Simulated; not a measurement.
# Te2Cu3O6Br2, PBE: a self-consistent calculation at fixed positions

Program: an electronic-structure code (development build), plane waves with its own PAW datasets. The cell is a slab in vacuum. It was generated, and needn't be a real material.

## Input

Lengths are in Å, energies in eV and positions fractional. Keys for the starting density, mixing and convergence are left out.

```yaml
crystal:
  lattice:
    - [8.714066, 0.0, 0.0]
    - [-0.067867, 5.462874, 0.0]
    - [0.0, 0.0, 13.231737]
  atoms:
    - { symbol: Te, position: [0.264684, 0.690725, 0.017312] }
    - { symbol: Te, position: [0.834812, 0.40714, 0.086522] }
    - { symbol: Cu, position: [0.449241, 0.209533, 0.138607] }
    - { symbol: Cu, position: [0.892557, 0.291567, 0.34203] }
    - { symbol: O, position: [0.544436, 0.030782, 0.24569] }
    - { symbol: O, position: [0.681914, 0.71924, 0.093815] }
    - { symbol: O, position: [0.787944, 0.467014, 0.243594] }
    - { symbol: O, position: [0.395813, 0.41398, 0.014627] }
    - { symbol: Cu, position: [0.677664, 0.741435, 0.232614] }
    - { symbol: O, position: [0.681106, 0.230478, 0.058128] }
    - { symbol: O, position: [0.394317, 0.918746, 0.056371] }
    - { symbol: Br, position: [0.316178, 0.494019, 0.260716] }
    - { symbol: Br, position: [0.012553, 0.016745, 0.195151] }
kpoints:
  mp_grid: { grid: [2, 4, 1], shift: [0.5, 0.5, 0.0] }
magnetization:
  spin_polarized: false
scf:
  occupations: { method: fermi_dirac }
  lower_state_search: "off"
hamiltonian:
  pseudopotentials: { kind: paw }
  xc: pbe
basis:
  ecutwfc: 420
```

## Result

- Free energy: -42792.7780 eV per cell, -3291.7522 eV per atom (its zero depends on the PAW datasets)
- Energy extrapolated to zero smearing: -42792.6320 eV per cell
- Valence electrons: 139
- k-points at the start of the run: 4
- Spin: not polarised

Electrons near each atom are the smooth valence density's integral over a sphere (radii in Å: Te 1.40, Cu 1.40, O 0.95, Br 1.40). The spheres may overlap, only waves up to 11 Å⁻¹ are summed, and the values aren't ionic charges.

| Atom | Electrons |
|---|---|
| Te 1 | 14.65 |
| Te 2 | 14.70 |
| Cu 3 | 18.61 |
| Cu 4 | 18.26 |
| O 5 | 5.43 |
| O 6 | 5.49 |
| O 7 | 5.67 |
| O 8 | 5.59 |
| Cu 9 | 19.05 |
| O 10 | 5.79 |
| O 11 | 5.74 |
| Br 12 | 5.96 |
| Br 13 | 5.99 |

Long-wave Fourier components of the smooth valence density, as its integral over the cell times exp(-iG·r), in electrons:

| h k l | d, Å | Re | Im |
|---|---|---|---|
| 0 0 1 | 13.232 | 56.5 | -91.1 |
| 1 0 0 | 8.713 | -20.0 | 24.4 |
| 1 0 1 | 7.277 | 4.56 | 2.22 |
| 1 0 -1 | 7.277 | -55.7 | -19.1 |
| 0 0 2 | 6.616 | -13.1 | -37.9 |
| 0 1 0 | 5.463 | -16.8 | -14.4 |
| 1 0 2 | 5.269 | -0.35 | 0.26 |
| 1 0 -2 | 5.269 | -3.26 | -55.6 |
| 0 1 1 | 5.049 | -19.9 | 11.4 |
| 0 1 -1 | 5.049 | 6.03 | -1.86 |
| 1 -1 0 | 4.654 | -19.3 | -0.58 |
| 1 1 0 | 4.603 | -2.92 | -17.4 |
| 0 0 3 | 4.411 | 12.4 | -9.34 |
| 1 -1 1 | 4.391 | -9.04 | -11.9 |

This state isn't known to be the ground state.
